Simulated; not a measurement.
# N6La3V2, revPBE +U: a self-consistent calculation at fixed positions

Program: an electronic-structure code (development build), plane waves with its own PAW datasets. The cell is strained, with displaced atoms. It was generated, and needn't be a real material.

## Input

Lengths are in Å, energies in eV and positions fractional. Keys for the starting density, mixing and convergence are left out.

```yaml
crystal:
  lattice:
    - [0.016301, 3.973716, 0.009124]
    - [4.001083, 0.016301, 0.00255]
    - [2.002093, 1.971392, -10.322124]
  atoms:
    - { symbol: "N", position: [0.924145, 0.38667, 0.186004] }
    - { symbol: "N", position: [0.423936, 0.879247, 0.1747] }
    - { symbol: "N", position: [0.124117, 0.540685, 0.834493] }
    - { symbol: "N", position: [0.605813, 0.084401, 0.82075] }
    - { symbol: La, position: [0.02023, 0.007479, 0.006213] }
    - { symbol: V, position: [0.388905, 0.367535, 0.204923], spin: 2.0 }
    - { symbol: V, position: [0.613175, 0.596753, 0.798403], spin: 2.0 }
    - { symbol: "N", position: [0.30808, 0.281317, 0.388616] }
    - { symbol: "N", position: [0.684761, 0.710131, 0.59694] }
    - { symbol: La, position: [0.832171, 0.823559, 0.366966] }
    - { symbol: La, position: [0.162617, 0.157318, 0.644325] }
kpoints:
  mp_grid: { grid: [5, 5, 2], shift: [0.0, 0.0, 0.5] }
magnetization:
  spin_polarized: true
scf:
  occupations: { method: gaussian, width: 0.0291 }
hamiltonian:
  pseudopotentials: { kind: paw }
  xc: revpbe
  hubbard:
    projectors: all-electron-ortho-atomic
    sites: [{ species: V, l: d, u: 2.92, j: 0.57 }]
basis:
  ecutwfc: 420
```

## Result

- Free energy: -26920.3576 eV per cell, -2447.3052 eV per atom (its zero depends on the PAW datasets)
- Energy extrapolated to zero smearing: -26920.3574 eV per cell
- Valence electrons: 89
- k-points at the start of the run: 25
- Spin: collinear
- Total spin moment of the cell: about 0.6 μB

Electrons near each atom are the smooth valence density's integral over a sphere (radii in Å: N 1.02, La 1.40, V 1.40). The spheres may overlap, only waves up to 11 Å⁻¹ are summed, and the values aren't ionic charges. The spin moments are the program's own, from other spheres that don't overlap.

| Atom | Electrons | Spin moment, μB |
|---|---|---|
| N 1 | 4.87 | 0.00 |
| N 2 | 4.83 | 0.00 |
| N 3 | 4.85 | -0.07 |
| N 4 | 4.84 | -0.12 |
| La 5 | 8.23 | 0.00 |
| V 6 | 13.03 | 0.01 |
| V 7 | 12.78 | 0.58 |
| N 8 | 4.76 | 0.00 |
| N 9 | 4.73 | -0.03 |
| La 10 | 8.25 | 0.00 |
| La 11 | 8.20 | 0.01 |

Long-wave Fourier components of the smooth valence density, as its integral over the cell times exp(-iG·r), in electrons:

| h k l | d, Å | Re | Im |
|---|---|---|---|
| 0 0 1 | 10.328 | 5.27 | -0.57 |
| 0 0 2 | 5.164 | -21.6 | 0.71 |
| 0 1 0 | 3.929 | -5.01 | -2.46 |
| 0 1 1 | 3.927 | -9.16 | -2.50 |
| 1 0 0 | 3.905 | -6.35 | -0.92 |
| 1 0 1 | 3.899 | -8.59 | -2.04 |
| 0 1 -1 | 3.461 | 7.28 | -0.28 |
| 0 1 2 | 3.458 | 8.15 | 0.82 |
| 1 0 -1 | 3.448 | 8.69 | -1.07 |
| 0 0 3 | 3.443 | -12.4 | 0.51 |
| 1 0 2 | 3.435 | 7.19 | 0.03 |
| 0 1 -2 | 2.876 | 17.6 | 4.98 |
| 0 1 3 | 2.872 | 19.9 | -1.45 |
| 1 0 -2 | 2.870 | 18.4 | 0.40 |

This state isn't known to be the ground state.
